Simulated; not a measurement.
# B2O6Li2Cd2, PBE: a self-consistent calculation at fixed positions

Program: an electronic-structure code (development build), plane waves with its own PAW datasets. The cell is strained, with displaced atoms. It was generated, and needn't be a real material.

## Input

Lengths are in Å, energies in eV and positions fractional. Keys for the starting density, mixing and convergence are left out.

```yaml
crystal:
  lattice:
    - [2.007655, 4.113564, 2.653792]
    - [6.244361, -0.021192, -0.017474]
    - [-0.019152, 0.135635, -5.323464]
  atoms:
    - { symbol: B, position: [0.194735, 0.738642, 0.937443] }
    - { symbol: B, position: [0.796124, 0.241157, 0.067877] }
    - { symbol: O, position: [0.382005, 0.808845, 0.818199] }
    - { symbol: O, position: [0.567938, 0.206495, 0.113398] }
    - { symbol: O, position: [0.262509, 0.705047, 0.200325] }
    - { symbol: O, position: [0.70375, 0.251822, 0.777861] }
    - { symbol: Li, position: [0.418094, 0.350289, 0.337268] }
    - { symbol: Li, position: [0.574644, 0.663952, 0.674903] }
    - { symbol: Cd, position: [0.11925, 0.254752, 0.675463] }
    - { symbol: Cd, position: [0.823943, 0.793611, 0.205391] }
    - { symbol: O, position: [0.039123, 0.327357, 0.274318] }
    - { symbol: O, position: [0.912865, 0.677372, 0.680369] }
kpoints:
  mp_grid: { grid: [4, 3, 4], shift: [0.0, 0.5, 0.0] }
magnetization:
  spin_polarized: false
scf:
  occupations: { method: fermi_dirac }
  lower_state_search: "off"
hamiltonian:
  pseudopotentials: { kind: paw }
  xc: pbe
basis:
  ecutwfc: 420
```

## Result

- Free energy: -20640.4777 eV per cell, -1720.0398 eV per atom (its zero depends on the PAW datasets)
- Energy extrapolated to zero smearing: -20640.4777 eV per cell
- Valence electrons: 88
- k-points at the start of the run: 26
- Spin: not polarised

Electrons near each atom are the smooth valence density's integral over a sphere (radii in Å: B 1.15, O 0.95, Li 1.40, Cd 1.40). The spheres may overlap, only waves up to 11 Å⁻¹ are summed, and the values aren't ionic charges.

| Atom | Electrons |
|---|---|
| B 1 | 4.44 |
| B 2 | 4.68 |
| O 3 | 5.74 |
| O 4 | 5.82 |
| O 5 | 5.95 |
| O 6 | 5.81 |
| Li 7 | 3.86 |
| Li 8 | 4.68 |
| Cd 9 | 18.77 |
| Cd 10 | 18.65 |
| O 11 | 5.78 |
| O 12 | 5.65 |

Long-wave Fourier components of the smooth valence density, as its integral over the cell times exp(-iG·r), in electrons:

| h k l | d, Å | Re | Im |
|---|---|---|---|
| 0 1 0 | 5.643 | -1.73 | -0.87 |
| 0 0 1 | 4.546 | 4.12 | 0.13 |
| 1 0 -1 | 4.440 | -23.0 | 6.53 |
| 1 1 0 | 4.377 | -14.6 | 1.43 |
| 1 0 0 | 4.187 | 15.0 | 3.29 |
| 0 1 1 | 4.001 | 22.6 | 6.83 |
| 1 1 -1 | 3.978 | -13.7 | 7.98 |
| 0 1 -1 | 3.209 | -11.0 | 9.71 |
| 1 -1 -1 | 3.146 | -4.57 | -0.18 |
| 1 2 0 | 3.013 | -12.5 | 2.22 |
| 1 -1 0 | 2.832 | 6.74 | 6.32 |
| 0 2 0 | 2.821 | -47.5 | 5.92 |
| 1 1 1 | 2.692 | 27.6 | 9.40 |
| 1 2 -1 | 2.687 | 5.46 | -11.5 |

This state isn't known to be the ground state.
